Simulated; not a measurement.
# Ta2O7K2Sr, PBE: a self-consistent calculation at fixed positions

Program: an electronic-structure code (development build), plane waves with its own PAW datasets. The cell is a slab in vacuum. It was generated, and needn't be a real material.

## Input

Lengths are in Å, energies in eV and positions fractional. Keys for the starting density, mixing and convergence are left out.

```yaml
crystal:
  lattice:
    - [3.99755, 0.0, 0.0]
    - [-0.01432, 3.972243, 0.0]
    - [0.0, 0.0, 22.109327]
  atoms:
    - { symbol: Ta, position: [0.688754, 0.717434, 0.34298] }
    - { symbol: Ta, position: [0.705259, 0.728951, 0.153612] }
    - { symbol: O, position: [0.724216, 0.74247, 0.071104] }
    - { symbol: O, position: [0.690983, 0.725341, 0.43036] }
    - { symbol: O, position: [0.702525, 0.721991, 0.251775] }
    - { symbol: O, position: [0.203294, 0.712757, 0.164303] }
    - { symbol: O, position: [0.722399, 0.22124, 0.165332] }
    - { symbol: O, position: [0.16411, 0.719225, 0.34066] }
    - { symbol: O, position: [0.697887, 0.224385, 0.338784] }
    - { symbol: K, position: [0.260827, 0.245925, 0.055132] }
    - { symbol: K, position: [0.14974, 0.198803, 0.445692] }
    - { symbol: Sr, position: [0.201017, 0.225613, 0.250826] }
kpoints:
  mp_grid: { grid: [5, 5, 1], shift: [0.5, 0.5, 0.0] }
magnetization:
  spin_polarized: false
scf:
  occupations: { method: fermi_dirac }
  lower_state_search: "off"
hamiltonian:
  pseudopotentials: { kind: paw }
  xc: pbe
basis:
  ecutwfc: 420
```

## Result

- Free energy: -30471.0868 eV per cell, -2539.2572 eV per atom (its zero depends on the PAW datasets)
- Energy extrapolated to zero smearing: -30471.0865 eV per cell
- Valence electrons: 96
- k-points at the start of the run: 13
- Spin: not polarised

Electrons near each atom are the smooth valence density's integral over a sphere (radii in Å: Ta 1.40, O 0.95, K 1.40, Sr 1.40). The spheres may overlap, only waves up to 11 Å⁻¹ are summed, and the values aren't ionic charges.

| Atom | Electrons |
|---|---|
| Ta 1 | 12.01 |
| Ta 2 | 11.97 |
| O 3 | 5.73 |
| O 4 | 5.65 |
| O 5 | 5.76 |
| O 6 | 5.78 |
| O 7 | 5.79 |
| O 8 | 5.80 |
| O 9 | 5.80 |
| K 10 | 7.84 |
| K 11 | 7.85 |
| Sr 12 | 8.04 |

Long-wave Fourier components of the smooth valence density, as the integral over the cell of the density times exp(-iG·r), in electrons:

| h k l | d, Å | Re | Im |
|---|---|---|---|
| 0 0 1 | 22.109 | -0.30 | -68.5 |
| 0 0 2 | 11.055 | -14.3 | 0.25 |
| 0 0 3 | 7.370 | 0.11 | -17.5 |
| 0 0 4 | 5.527 | -14.0 | -0.23 |
| 0 0 5 | 4.422 | -0.39 | 3.33 |
| 1 0 0 | 3.998 | -3.04 | 14.5 |
| 0 1 0 | 3.972 | -2.15 | 13.8 |
| 1 0 1 | 3.934 | 10.5 | 2.13 |
| 1 0 -1 | 3.934 | -15.9 | -3.64 |
| 0 1 1 | 3.910 | 11.9 | 2.25 |
| 0 1 -1 | 3.910 | -13.7 | -2.50 |
| 1 0 2 | 3.759 | 1.24 | -5.93 |
| 1 0 -2 | 3.759 | 2.18 | -8.73 |
| 0 1 2 | 3.738 | 2.05 | -7.06 |

This state isn't known to be the ground state.
